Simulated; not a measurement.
# LaPd3, r2SCAN: a self-consistent calculation at fixed positions

Program: an electronic-structure code (development build), plane waves with its own PAW datasets. The cell is a known structure type with other elements put in, at an estimated volume. It was generated, and needn't be a real material.

## Input

Lengths are in Å, energies in eV and positions fractional. Keys for the starting density, mixing and convergence are left out.

```yaml
crystal:
  lattice:
    - [0.0, 4.18582833, 0.0]
    - [4.18582833, 0.0, 0.0]
    - [2.09291366, 2.09291366, -4.3048051]
  atoms:
    - { symbol: La, position: [0.0, 0.0, 0.0] }
    - { symbol: Pd, position: [0.75, 0.25, 0.5] }
    - { symbol: Pd, position: [0.25, 0.75, 0.5] }
    - { symbol: Pd, position: [0.5, 0.5, 0.0] }
kpoints:
  mp_grid: { grid: [5, 5, 4], shift: [0.0, 0.0, 0.5] }
magnetization:
  spin_polarized: false
scf:
  occupations: { method: fermi_dirac }
  lower_state_search: "off"
hamiltonian:
  pseudopotentials: { kind: paw }
  xc: r2scan
basis:
  ecutwfc: 500
```

## Result

- Free energy: -27224.7883 eV per cell, -6806.1971 eV per atom (its zero depends on the PAW datasets)
- Energy extrapolated to zero smearing: -27224.7567 eV per cell
- Valence electrons: 65
- k-points at the start of the run: 30
- Spin: not polarised

Electrons near each atom are the smooth valence density's integral over a sphere (radii in Å: La 1.40, Pd 1.40). The spheres may overlap, only waves up to 11 Å⁻¹ are summed, and the values aren't ionic charges.

| Atom | Electrons |
|---|---|
| La 1 | 8.36 |
| Pd 2 | 17.32 |
| Pd 3 | 17.32 |
| Pd 4 | 17.33 |

Long-wave Fourier components of the smooth valence density, as its integral over the cell times exp(-iG·r), in electrons:

| h k l | d, Å | Re | Im |
|---|---|---|---|
| 0 0 1 | 4.305 | -8.13 | 0.00 |
| 0 1 0 | 3.764 | -8.02 | 0.00 |
| 0 1 1 | 3.764 | -8.03 | 0.00 |
| 1 0 0 | 3.764 | -8.02 | 0.00 |
| 1 0 1 | 3.764 | -8.03 | 0.00 |
| 1 1 1 | 2.960 | -7.61 | 0.00 |
| 1 -1 0 | 2.960 | -7.61 | 0.00 |
| 1 1 0 | 2.439 | 31.4 | 0.00 |
| 1 -1 1 | 2.439 | 31.4 | 0.00 |
| 1 -1 -1 | 2.439 | 31.4 | 0.00 |
| 1 1 2 | 2.439 | 31.4 | 0.00 |
| 0 1 -1 | 2.367 | -6.90 | 0.00 |
| 1 0 -1 | 2.367 | -6.90 | 0.00 |
| 0 1 2 | 2.367 | -6.90 | 0.00 |

This state isn't known to be the ground state.
